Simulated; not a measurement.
# PrH2Sc2Sb2, r2SCAN: a self-consistent calculation at fixed positions

Program: an electronic-structure code (development build), plane waves with its own PAW datasets. The cell is a stack of two films. It was generated, and needn't be a real material.

## Input

Lengths are in Å, energies in eV and positions fractional. Keys for the starting density, mixing and convergence are left out.

```yaml
crystal:
  lattice:
    - [3.847955, 0.023242, 0.032923]
    - [1.944106, 3.357869, -0.0064]
    - [0.091031, -0.072992, 10.875353]
  atoms:
    - { symbol: Pr, position: [0.237877, 0.184311, 0.155013] }
    - { symbol: H, position: [0.591066, 0.456285, 0.191504] }
    - { symbol: H, position: [0.887518, 0.733819, 0.073975] }
    - { symbol: Sc, position: [0.918313, 0.449174, 0.550367] }
    - { symbol: Sc, position: [0.133341, 0.719835, 0.892251] }
    - { symbol: Sb, position: [0.227834, 0.672449, 0.383713] }
    - { symbol: Sb, position: [0.544773, 0.049038, 0.716818] }
kpoints:
  mp_grid: { grid: [5, 5, 2], shift: [0.5, 0.5, 0.5] }
magnetization:
  spin_polarized: true
scf:
  occupations: { method: fermi_dirac }
hamiltonian:
  pseudopotentials: { kind: paw }
  xc: r2scan
basis:
  ecutwfc: 500
```

## Result

- Free energy: -24263.5368 eV per cell, -3466.2195 eV per atom (its zero depends on the PAW datasets)
- Energy extrapolated to zero smearing: -24263.4747 eV per cell
- Valence electrons: 67
- k-points at the start of the run: 25
- Spin: collinear
- Total spin moment of the cell: about 3.2 μB

Electrons near each atom are the smooth valence density's integral over a sphere (radii in Å: Pr 1.40, H 0.66, Sc 1.40, Sb 1.40). The spheres may overlap, only waves up to 11 Å⁻¹ are summed, and the values aren't ionic charges. The spin moments are the program's own, from other spheres that don't overlap.

| Atom | Electrons | Spin moment, μB |
|---|---|---|
| Pr 1 | 10.51 | 1.93 |
| H 2 | 0.70 | -0.01 |
| H 3 | 0.70 | 0.01 |
| Sc 4 | 9.67 | 0.00 |
| Sc 5 | 9.41 | 0.26 |
| Sb 6 | 13.31 | -0.02 |
| Sb 7 | 13.39 | 0.00 |

Long-wave Fourier components of the smooth valence density, as its integral over the cell times exp(-iG·r), in electrons:

| h k l | d, Å | Re | Im |
|---|---|---|---|
| 0 0 1 | 10.873 | -7.44 | 2.90 |
| 0 0 2 | 5.437 | -4.69 | 0.41 |
| 0 0 3 | 3.624 | -2.98 | -6.46 |
| 1 1 0 | 3.353 | -6.33 | 8.82 |
| 0 1 0 | 3.346 | -1.40 | 4.84 |
| 1 0 0 | 3.318 | 3.04 | -14.0 |
| 1 1 1 | 3.212 | -5.56 | -5.29 |
| 0 1 -1 | 3.210 | 7.09 | -8.87 |
| 1 1 -1 | 3.197 | 5.70 | 9.99 |
| 1 0 1 | 3.193 | -11.8 | -8.48 |
| 0 1 1 | 3.186 | 7.86 | 6.54 |
| 1 0 -1 | 3.155 | 10.4 | 1.90 |
| 0 1 -2 | 2.867 | 6.34 | 11.7 |
| 1 1 2 | 2.864 | -6.89 | 14.9 |

This state isn't known to be the ground state. An open f shell has many self-consistent states, and a run often ends in a higher one.
